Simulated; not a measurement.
# Si7BSe8Zr8, PBE: a self-consistent calculation at fixed positions

Program: an electronic-structure code (development build), plane waves with its own PAW datasets. The cell is a crystal's, with a point defect. It was generated, and needn't be a real material.

## Input

Lengths are in Å, energies in eV and positions fractional. Keys for the starting density, mixing and convergence are left out.

```yaml
crystal:
  lattice:
    - [7.332502, 3.661957, -0.03299]
    - [-0.028792, 7.381499, -0.050185]
    - [3.664341, -0.072281, 8.513561]
  atoms:
    - { symbol: Si, position: [0.009843, 0.001573, 0.991596] }
    - { symbol: Si, position: [0.001235, 0.512282, 0.001231] }
    - { symbol: Si, position: [0.494757, 0.246561, 9.4e-05] }
    - { symbol: Si, position: [0.494483, 0.747459, 0.993641] }
    - { symbol: Si, position: [0.258428, 0.129992, 0.985937] }
    - { symbol: Si, position: [0.247093, 0.630996, 0.005828] }
    - { symbol: B, position: [0.745713, 0.362186, 0.999013] }
    - { symbol: Si, position: [0.742317, 0.885977, 0.007716] }
    - { symbol: Se, position: [0.432442, 0.291717, 0.621739] }
    - { symbol: Se, position: [0.433255, 0.768182, 0.622097] }
    - { symbol: Se, position: [0.93774, 0.03622, 0.629449] }
    - { symbol: Se, position: [0.939772, 0.537008, 0.630029] }
    - { symbol: Se, position: [0.321965, 0.093906, 0.372567] }
    - { symbol: Se, position: [0.296735, 0.600412, 0.384076] }
    - { symbol: Se, position: [0.801616, 0.357914, 0.373868] }
    - { symbol: Se, position: [0.820431, 0.843242, 0.36023] }
    - { symbol: Zr, position: [0.13122, 0.425447, 0.254306] }
    - { symbol: Zr, position: [0.115657, 0.936778, 0.269544] }
    - { symbol: Zr, position: [0.630493, 0.191522, 0.255807] }
    - { symbol: Zr, position: [0.615582, 0.69729, 0.260314] }
    - { symbol: Zr, position: [0.130579, 0.171993, 0.744414] }
    - { symbol: Zr, position: [0.139979, 0.691311, 0.737736] }
    - { symbol: Zr, position: [0.61334, 0.462615, 0.764435] }
    - { symbol: Zr, position: [0.625332, 0.93554, 0.743447] }
kpoints:
  mp_grid: { grid: [3, 3, 2], shift: [0.0, 0.5, 0.0] }
magnetization:
  spin_polarized: false
scf:
  occupations: { method: fermi_dirac }
  lower_state_search: "off"
hamiltonian:
  pseudopotentials: { kind: paw }
  xc: pbe
basis:
  ecutwfc: 420
```

## Result

- Free energy: -81852.5229 eV per cell, -3410.5218 eV per atom (its zero depends on the PAW datasets)
- Energy extrapolated to zero smearing: -81852.4373 eV per cell
- Valence electrons: 255
- k-points at the start of the run: 10
- Spin: not polarised

Electrons near each atom are the smooth valence density's integral over a sphere (radii in Å: Si 1.40, B 1.15, Se 1.40, Zr 1.40). The spheres may overlap, only waves up to 11 Å⁻¹ are summed, and the values aren't ionic charges.

| Atom | Electrons |
|---|---|
| Si 1 | 3.38 |
| Si 2 | 3.30 |
| Si 3 | 3.43 |
| Si 4 | 3.44 |
| Si 5 | 3.48 |
| Si 6 | 3.50 |
| B 7 | 2.31 |
| Si 8 | 3.38 |
| Se 9 | 15.09 |
| Se 10 | 15.22 |
| Se 11 | 15.14 |
| Se 12 | 15.11 |
| Se 13 | 15.16 |
| Se 14 | 15.16 |
| Se 15 | 15.14 |
| Se 16 | 15.18 |
| Zr 17 | 10.01 |
| Zr 18 | 9.98 |
| Zr 19 | 9.99 |
| Zr 20 | 9.97 |
| Zr 21 | 10.00 |
| Zr 22 | 10.08 |
| Zr 23 | 10.04 |
| Zr 24 | 9.97 |

Long-wave Fourier components of the smooth valence density, as the integral over the cell of the density times exp(-iG·r), in electrons:

| h k l | d, Å | Re | Im |
|---|---|---|---|
| 0 0 1 | 8.517 | -61.2 | 0.02 |
| 1 0 0 | 6.752 | -1.09 | -3.50 |
| 1 0 1 | 6.741 | 2.45 | 2.22 |
| 0 1 0 | 6.481 | -0.96 | 3.62 |
| 1 1 0 | 6.471 | 2.97 | 1.57 |
| 0 1 -1 | 5.745 | 3.28 | -0.30 |
| 1 1 1 | 5.658 | 0.85 | 2.45 |
| 1 1 -1 | 4.763 | -4.62 | -4.29 |
| 0 1 1 | 4.720 | 0.19 | -3.54 |
| 1 0 -1 | 4.497 | -3.57 | 3.73 |
| 1 0 2 | 4.488 | -4.41 | -5.24 |
| 0 0 2 | 4.258 | -49.5 | 3.19 |
| 1 -1 1 | 4.069 | -1.36 | 3.32 |
| 2 1 1 | 4.033 | 2.50 | -1.16 |

This state isn't known to be the ground state.
